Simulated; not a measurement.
# ZnP2K4, PBE: a self-consistent calculation at fixed positions

Program: an electronic-structure code (development build), plane waves with its own PAW datasets. The cell is strained, with displaced atoms. It was generated, and needn't be a real material.

## Input

Lengths are in Å, energies in eV and positions fractional. Keys for the starting density, mixing and convergence are left out.

```yaml
crystal:
  lattice:
    - [5.617528, 0.037499, -0.017348]
    - [-2.776289, 4.874651, 0.019739]
    - [-0.048298, -3.242637, 8.600716]
  atoms:
    - { symbol: Zn, position: [0.0034, 0.005545, 0.001646] }
    - { symbol: P, position: [0.08687, 0.167952, 0.257867] }
    - { symbol: P, position: [0.909176, 0.83174, 0.747926] }
    - { symbol: K, position: [0.392894, 0.782339, 0.169445] }
    - { symbol: K, position: [0.617203, 0.224603, 0.826466] }
    - { symbol: K, position: [0.21507, 0.414343, 0.622738] }
    - { symbol: K, position: [0.791576, 0.58082, 0.372592] }
kpoints:
  mp_grid: { grid: [4, 4, 2], shift: [0.0, 0.0, 0.0] }
magnetization:
  spin_polarized: false
scf:
  occupations: { method: fermi_dirac }
  lower_state_search: "off"
hamiltonian:
  pseudopotentials: { kind: paw }
  xc: pbe
total_charge: -2
basis:
  ecutwfc: 420
```

## Result

- Free energy: -10973.8484 eV per cell, -1567.6926 eV per atom (its zero depends on the PAW datasets)
- Energy extrapolated to zero smearing: -10973.7672 eV per cell
- Valence electrons: 60
- k-points at the start of the run: 20
- Spin: not polarised

Electrons near each atom are the smooth valence density's integral over a sphere (radii in Å: Zn 1.40, P 1.39, K 1.40). The spheres may overlap, only waves up to 11 Å⁻¹ are summed, and the values aren't ionic charges.

| Atom | Electrons |
|---|---|
| Zn 1 | 11.58 |
| P 2 | 4.54 |
| P 3 | 4.55 |
| K 4 | 7.90 |
| K 5 | 7.91 |
| K 6 | 7.90 |
| K 7 | 7.89 |

Long-wave Fourier components of the smooth valence density, as its integral over the cell times exp(-iG·r), in electrons:

| h k l | d, Å | Re | Im |
|---|---|---|---|
| 0 0 1 | 8.608 | 7.26 | -0.19 |
| 1 0 0 | 4.811 | 9.15 | 0.12 |
| 0 1 -1 | 4.803 | 9.21 | 0.23 |
| 1 -1 0 | 4.767 | 9.70 | 0.17 |
| 1 0 -1 | 4.586 | 5.04 | 0.28 |
| 0 1 0 | 4.582 | 4.41 | -0.59 |
| 1 -1 1 | 4.524 | 4.11 | 0.26 |
| 0 0 2 | 4.304 | -3.72 | -0.15 |
| 1 0 1 | 3.897 | 1.27 | -0.10 |
| 0 1 -2 | 3.891 | 1.26 | 0.18 |
| 1 -1 -1 | 3.889 | 1.23 | 0.09 |
| 0 1 1 | 3.560 | 26.6 | -0.11 |
| 1 0 -2 | 3.560 | 26.7 | -1.42 |
| 1 -1 2 | 3.520 | 26.3 | 0.15 |

This state isn't known to be the ground state.
